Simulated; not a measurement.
# Pt8Yb6, r2SCAN: a self-consistent calculation at fixed positions

Program: an electronic-structure code (development build), plane waves with its own PAW datasets. The cell is strained, with displaced atoms. It was generated, and needn't be a real material.

## Input

Lengths are in Å, energies in eV and positions fractional. Keys for the starting density, mixing and convergence are left out.

```yaml
crystal:
  lattice:
    - [6.604998, 3.839372, 1.932482]
    - [-6.62512, 3.870327, 1.940211]
    - [0.016747, -7.699598, 1.916337]
  atoms:
    - { symbol: Pt, position: [0.012768, 0.021292, 0.015605] }
    - { symbol: Pt, position: [0.572093, 0.220729, 0.078607] }
    - { symbol: Pt, position: [0.064097, 0.561361, 0.220799] }
    - { symbol: Pt, position: [0.207876, 0.056984, 0.542885] }
    - { symbol: Pt, position: [0.448468, 0.755239, 0.945284] }
    - { symbol: Pt, position: [0.897264, 0.443035, 0.794482] }
    - { symbol: Pt, position: [0.763163, 0.940041, 0.442175] }
    - { symbol: Yb, position: [0.25735, 0.394355, 0.030192] }
    - { symbol: Yb, position: [0.055081, 0.298375, 0.403917] }
    - { symbol: Yb, position: [0.409149, 0.010599, 0.276617] }
    - { symbol: Yb, position: [0.679912, 0.57813, 0.959408] }
    - { symbol: Yb, position: [0.966281, 0.716906, 0.600696] }
    - { symbol: Yb, position: [0.599761, 0.981854, 0.726278] }
    - { symbol: Pt, position: [0.523225, 0.513153, 0.516197] }
kpoints:
  mp_grid: { grid: [4, 4, 4], shift: [0.5, 0.5, 0.5] }
magnetization:
  spin_polarized: false
scf:
  occupations: { method: cold, width: 0.0178 }
  lower_state_search: standard
hamiltonian:
  pseudopotentials: { kind: paw }
  xc: r2scan
basis:
  ecutwfc: 500
```

## Result

- Free energy: -183143.1126 eV per cell, -13081.6509 eV per atom (its zero depends on the PAW datasets)
- Energy extrapolated to zero smearing: -183143.1132 eV per cell
- Valence electrons: 288
- k-points at the start of the run: 32
- Spin: not polarised

Electrons near each atom are the smooth valence density's integral over a sphere (radii in Å: Pt 1.40, Yb 1.40). The spheres may overlap, only waves up to 11 Å⁻¹ are summed, and the values aren't ionic charges.

| Atom | Electrons |
|---|---|
| Pt 1 | 17.08 |
| Pt 2 | 16.98 |
| Pt 3 | 17.07 |
| Pt 4 | 16.97 |
| Pt 5 | 17.04 |
| Pt 6 | 17.05 |
| Pt 7 | 16.99 |
| Yb 8 | 22.10 |
| Yb 9 | 22.10 |
| Yb 10 | 22.09 |
| Yb 11 | 22.14 |
| Yb 12 | 22.05 |
| Yb 13 | 22.08 |
| Pt 14 | 16.99 |

Long-wave Fourier components of the smooth valence density, as the integral over the cell of the density times exp(-iG·r), in electrons:

| h k l | d, Å | Re | Im |
|---|---|---|---|
| 0 1 -1 | 6.670 | -2.09 | -0.10 |
| 1 0 -1 | 6.643 | 8.54 | 3.03 |
| 1 -1 0 | 6.615 | 1.06 | 4.32 |
| 0 1 0 | 5.177 | -0.59 | -1.42 |
| 0 0 1 | 5.168 | 5.86 | -1.83 |
| 1 0 0 | 5.168 | -0.94 | 2.79 |
| 1 1 -1 | 4.096 | 7.34 | -12.6 |
| 1 -1 1 | 4.075 | 5.56 | 10.5 |
| 1 -1 -1 | 4.071 | -5.79 | -0.36 |
| 1 1 -2 | 3.851 | -7.41 | -3.80 |
| 1 -2 1 | 3.835 | 2.02 | -4.36 |
| 2 -1 -1 | 3.820 | -10.9 | 4.96 |
| 0 2 -1 | 3.489 | 1.04 | -5.02 |
| 0 1 -2 | 3.481 | -28.7 | 2.01 |

This state isn't known to be the ground state.
